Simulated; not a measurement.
# Mg2K2Ge2, PBE: a self-consistent calculation at fixed positions

Program: an electronic-structure code (development build), plane waves with its own PAW datasets. The cell is a known structure type with other elements put in, at an estimated volume. It was generated, and needn't be a real material.

## Input

Lengths are in Å, energies in eV and positions fractional. Keys for the starting density, mixing and convergence are left out.

```yaml
crystal:
  lattice:
    - [4.588625, 0.0, 0.0]
    - [0.0, 4.588625, 0.0]
    - [0.0, 0.0, 7.821259]
  atoms:
    - { symbol: Mg, position: [0.0, 0.0, 0.0] }
    - { symbol: Mg, position: [0.5, 0.5, 0.0] }
    - { symbol: K, position: [0.5, 0.0, 0.6456] }
    - { symbol: K, position: [0.0, 0.5, 0.3544] }
    - { symbol: Ge, position: [0.5, 0.0, 0.2001] }
    - { symbol: Ge, position: [0.0, 0.5, 0.7999] }
kpoints:
  mp_grid: { grid: [4, 4, 3], shift: [0.5, 0.5, 0.0] }
magnetization:
  spin_polarized: false
scf:
  occupations: { method: fermi_dirac, width: 0.0846 }
  lower_state_search: "off"
hamiltonian:
  pseudopotentials: { kind: paw }
  xc: pbe
basis:
  ecutwfc: 420
```

## Result

- Free energy: -15513.8854 eV per cell, -2585.6476 eV per atom (its zero depends on the PAW datasets)
- Energy extrapolated to zero smearing: -15513.8194 eV per cell
- Valence electrons: 66
- k-points at the start of the run: 6
- Spin: not polarised

Electrons near each atom are the smooth valence density's integral over a sphere (radii in Å: Mg 1.40, K 1.40, Ge 1.40). The spheres may overlap, only waves up to 11 Å⁻¹ are summed, and the values aren't ionic charges.

| Atom | Electrons |
|---|---|
| Mg 1 | 8.97 |
| Mg 2 | 8.97 |
| K 3 | 7.83 |
| K 4 | 7.83 |
| Ge 5 | 12.79 |
| Ge 6 | 12.79 |

Long-wave Fourier components of the smooth valence density, as its integral over the cell times exp(-iG·r), in electrons:

| h k l | d, Å | Re | Im |
|---|---|---|---|
| 0 0 1 | 7.821 | 17.0 | 0.00 |
| 0 1 1 | 3.958 | 0.00 | -11.4 |
| 0 1 -1 | 3.958 | 0.00 | 11.4 |
| 1 0 1 | 3.958 | 0.00 | 11.4 |
| 1 0 -1 | 3.958 | 0.00 | -11.4 |
| 0 0 2 | 3.911 | -5.47 | 0.00 |
| 1 1 0 | 3.245 | -16.4 | 0.00 |
| 1 -1 0 | 3.245 | -16.4 | 0.00 |
| 1 1 1 | 2.997 | 14.4 | 0.00 |
| 1 1 -1 | 2.997 | 14.4 | 0.00 |
| 1 -1 1 | 2.997 | 14.4 | 0.00 |
| 1 -1 -1 | 2.997 | 14.4 | 0.00 |
| 0 1 2 | 2.976 | 0.00 | -21.0 |
| 0 1 -2 | 2.976 | 0.00 | 21.0 |

This state isn't known to be the ground state.
